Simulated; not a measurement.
# Na4Ag2Sb2, r2SCAN: a self-consistent calculation at fixed positions

Program: an electronic-structure code (development build), plane waves with its own PAW datasets. The cell matches entry 7209348 of the Crystallography Open Database, at 1.022 times its volume per atom.

## Input

Lengths are in Å, energies in eV and positions fractional. Keys for the starting density, mixing and convergence are left out.

```yaml
crystal:
  lattice:
    - [4.680158, 3.980552, 0.0]
    - [4.680158, -3.980552, 0.0]
    - [0.0, 0.0, -5.815444]
  atoms:
    - { symbol: Na, position: [0.6752, 0.9706, 0.75] }
    - { symbol: Na, position: [0.3248, 0.0294, 0.25] }
    - { symbol: Na, position: [0.9706, 0.6752, 0.25] }
    - { symbol: Na, position: [0.0294, 0.3248, 0.75] }
    - { symbol: Ag, position: [0.5, 0.5, 0.0] }
    - { symbol: Ag, position: [0.5, 0.5, 0.5] }
    - { symbol: Sb, position: [0.2127, 0.7873, 0.75] }
    - { symbol: Sb, position: [0.7873, 0.2127, 0.25] }
kpoints:
  mp_grid: { grid: [3, 3, 3], shift: [0.0, 0.0, 0.5] }
magnetization:
  spin_polarized: false
scf:
  occupations: { method: fermi_dirac }
  lower_state_search: "off"
hamiltonian:
  pseudopotentials: { kind: paw }
  xc: r2scan
basis:
  ecutwfc: 500
```

## Result

- Free energy: -34164.2279 eV per cell, -4270.5285 eV per atom (its zero depends on the PAW datasets)
- Energy extrapolated to zero smearing: -34164.2277 eV per cell
- Valence electrons: 104
- k-points at the start of the run: 8
- Spin: not polarised

Electrons near each atom are the smooth valence density's integral over a sphere (radii in Å: Na 1.40, Ag 1.40, Sb 1.40). The spheres may overlap, only waves up to 11 Å⁻¹ are summed, and the values aren't ionic charges.

| Atom | Electrons |
|---|---|
| Na 1 | 8.21 |
| Na 2 | 8.21 |
| Na 3 | 8.21 |
| Na 4 | 8.21 |
| Ag 5 | 18.08 |
| Ag 6 | 18.08 |
| Sb 7 | 13.19 |
| Sb 8 | 13.19 |

Long-wave Fourier components of the smooth valence density, as its integral over the cell times exp(-iG·r), in electrons:

| h k l | d, Å | Re | Im |
|---|---|---|---|
| 0 1 0 | 6.064 | -19.4 | 0.00 |
| 1 0 0 | 6.064 | -19.4 | 0.00 |
| 1 1 0 | 4.680 | 36.9 | 0.00 |
| 0 1 1 | 4.197 | -11.4 | 0.00 |
| 0 1 -1 | 4.197 | 11.4 | 0.00 |
| 1 0 1 | 4.197 | 11.4 | 0.00 |
| 1 0 -1 | 4.197 | -11.4 | 0.00 |
| 1 -1 0 | 3.981 | 1.92 | 0.00 |
| 1 -1 1 | 3.285 | -17.6 | 0.00 |
| 1 -1 -1 | 3.285 | 17.6 | 0.00 |
| 0 2 0 | 3.032 | 14.2 | 0.00 |
| 2 0 0 | 3.032 | 14.2 | 0.00 |
| 0 0 2 | 2.908 | -18.8 | 0.00 |
| 1 2 0 | 2.905 | -36.1 | 0.00 |

This state isn't known to be the ground state.
